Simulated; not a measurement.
# WSrN6Co, r2SCAN: a self-consistent calculation at fixed positions

Program: an electronic-structure code (development build), plane waves with its own PAW datasets. The cell is a crystal's, with a point defect. It was generated, and needn't be a real material.

## Input

Lengths are in Å, energies in eV and positions fractional. Keys for the starting density, mixing and convergence are left out.

```yaml
crystal:
  lattice:
    - [-0.02057, 4.040732, 4.064359]
    - [4.042663, 0.025993, 4.017795]
    - [4.075559, 4.027065, -0.006903]
  atoms:
    - { symbol: W, position: [0.962981, 0.035619, 0.991141] }
    - { symbol: Sr, position: [0.785701, 0.736371, 0.750794] }
    - { symbol: "N", position: [0.740994, 0.255692, 0.241399] }
    - { symbol: "N", position: [0.28794, 0.74741, 0.227656] }
    - { symbol: "N", position: [0.208164, 0.740936, 0.738593] }
    - { symbol: "N", position: [0.698304, 0.240073, 0.746497] }
    - { symbol: "N", position: [0.209831, 0.253845, 0.730483] }
    - { symbol: "N", position: [0.764074, 0.727358, 0.265028] }
    - { symbol: Co, position: [0.538604, 0.475611, 0.511107] }
kpoints:
  mp_grid: { grid: [4, 4, 4], shift: [0.0, 0.0, 0.5] }
magnetization:
  spin_polarized: false
scf:
  occupations: { method: fermi_dirac }
  lower_state_search: "off"
hamiltonian:
  pseudopotentials: { kind: paw }
  xc: r2scan
total_charge: -1
basis:
  ecutwfc: 500
```

## Result

- Free energy: -21377.3327 eV per cell, -2375.2592 eV per atom (its zero depends on the PAW datasets)
- Energy extrapolated to zero smearing: -21377.2001 eV per cell
- Valence electrons: 72
- k-points at the start of the run: 32
- Spin: not polarised

Electrons near each atom are the smooth valence density's integral over a sphere (radii in Å: W 1.40, Sr 1.40, N 1.02, Co 1.39). The spheres may overlap, only waves up to 11 Å⁻¹ are summed, and the values aren't ionic charges.

| Atom | Electrons |
|---|---|
| W 1 | 12.99 |
| Sr 2 | 8.16 |
| N 3 | 4.78 |
| N 4 | 4.49 |
| N 5 | 4.58 |
| N 6 | 5.00 |
| N 7 | 4.76 |
| N 8 | 4.68 |
| Co 9 | 17.82 |

Long-wave Fourier components of the smooth valence density, as its integral over the cell times exp(-iG·r), in electrons:

| h k l | d, Å | Re | Im |
|---|---|---|---|
| 1 0 0 | 4.702 | -2.68 | 12.7 |
| 0 0 1 | 4.680 | -4.80 | 8.47 |
| 1 1 1 | 4.670 | -6.89 | -4.24 |
| 0 1 0 | 4.630 | -5.97 | 2.24 |
| 0 1 1 | 4.069 | 25.1 | 0.04 |
| 1 1 0 | 4.044 | 24.7 | 0.53 |
| 1 0 1 | 4.021 | 24.1 | 1.35 |
| 1 0 -1 | 2.888 | 16.2 | -3.15 |
| 2 1 1 | 2.865 | 16.2 | -4.63 |
| 1 1 2 | 2.865 | 16.8 | -5.06 |
| 1 -1 0 | 2.856 | 15.1 | -3.83 |
| 1 2 1 | 2.850 | 16.8 | -3.13 |
| 0 1 -1 | 2.837 | 16.3 | 0.85 |
| 1 -1 -1 | 2.459 | -7.63 | 2.68 |

This state isn't known to be the ground state.
